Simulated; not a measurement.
# Cl4Ga2Pd, r2SCAN: a self-consistent calculation at fixed positions

Program: an electronic-structure code (development build), plane waves with its own PAW datasets. The cell is a known structure type with other elements put in, then strained and with its atoms displaced. It was generated, and needn't be a real material.

## Input

Lengths are in Å, energies in eV and positions fractional. Keys for the starting density, mixing and convergence are left out.

```yaml
crystal:
  lattice:
    - [6.421858, 0.110462, 0.032536]
    - [0.110462, 6.608544, -0.012258]
    - [0.018892, -0.007118, 3.791142]
  atoms:
    - { symbol: Cl, position: [0.215558, 0.228521, 0.982268] }
    - { symbol: Cl, position: [0.771532, 0.253366, 0.050679] }
    - { symbol: Cl, position: [0.730849, 0.77433, 0.039173] }
    - { symbol: Cl, position: [0.239472, 0.735469, 0.980366] }
    - { symbol: Ga, position: [0.96374, 0.533759, 0.449478] }
    - { symbol: Ga, position: [0.487174, 0.967042, 0.474384] }
    - { symbol: Pd, position: [0.977191, 0.008942, 0.025595] }
kpoints:
  mp_grid: { grid: [3, 3, 5], shift: [0.0, 0.0, 0.5] }
magnetization:
  spin_polarized: false
scf:
  occupations: { method: fermi_dirac }
  lower_state_search: "off"
hamiltonian:
  pseudopotentials: { kind: paw }
  xc: r2scan
basis:
  ecutwfc: 500
```

## Result

- Free energy: -18904.0136 eV per cell, -2700.5734 eV per atom (its zero depends on the PAW datasets)
- Energy extrapolated to zero smearing: -18904.0113 eV per cell
- Valence electrons: 72
- k-points at the start of the run: 23
- Spin: not polarised

Electrons near each atom are the smooth valence density's integral over a sphere (radii in Å: Cl 1.28, Ga 1.40, Pd 1.40). The spheres may overlap, only waves up to 11 Å⁻¹ are summed, and the values aren't ionic charges.

| Atom | Electrons |
|---|---|
| Cl 1 | 6.35 |
| Cl 2 | 6.47 |
| Cl 3 | 6.35 |
| Cl 4 | 6.23 |
| Ga 5 | 11.60 |
| Ga 6 | 11.60 |
| Pd 7 | 17.83 |

Long-wave Fourier components of the smooth valence density, as its integral over the cell times exp(-iG·r), in electrons:

| h k l | d, Å | Re | Im |
|---|---|---|---|
| 0 1 0 | 6.606 | 17.3 | 3.87 |
| 1 0 0 | 6.419 | 17.5 | 3.98 |
| 1 1 0 | 4.684 | -6.34 | -3.56 |
| 1 -1 0 | 4.527 | -6.31 | 2.20 |
| 0 0 1 | 3.791 | 11.4 | -8.28 |
| 0 2 0 | 3.303 | 14.2 | -1.96 |
| 0 1 -1 | 3.294 | 12.0 | -3.71 |
| 0 1 1 | 3.282 | 13.0 | -5.09 |
| 1 0 1 | 3.279 | 17.6 | -3.00 |
| 1 0 -1 | 3.250 | 9.78 | 3.43 |
| 2 0 0 | 3.209 | 14.7 | 7.10 |
| 1 2 0 | 2.978 | 8.73 | -6.07 |
| 1 1 1 | 2.953 | 27.9 | 4.70 |
| 1 1 -1 | 2.940 | 28.5 | 0.42 |

This state isn't known to be the ground state.
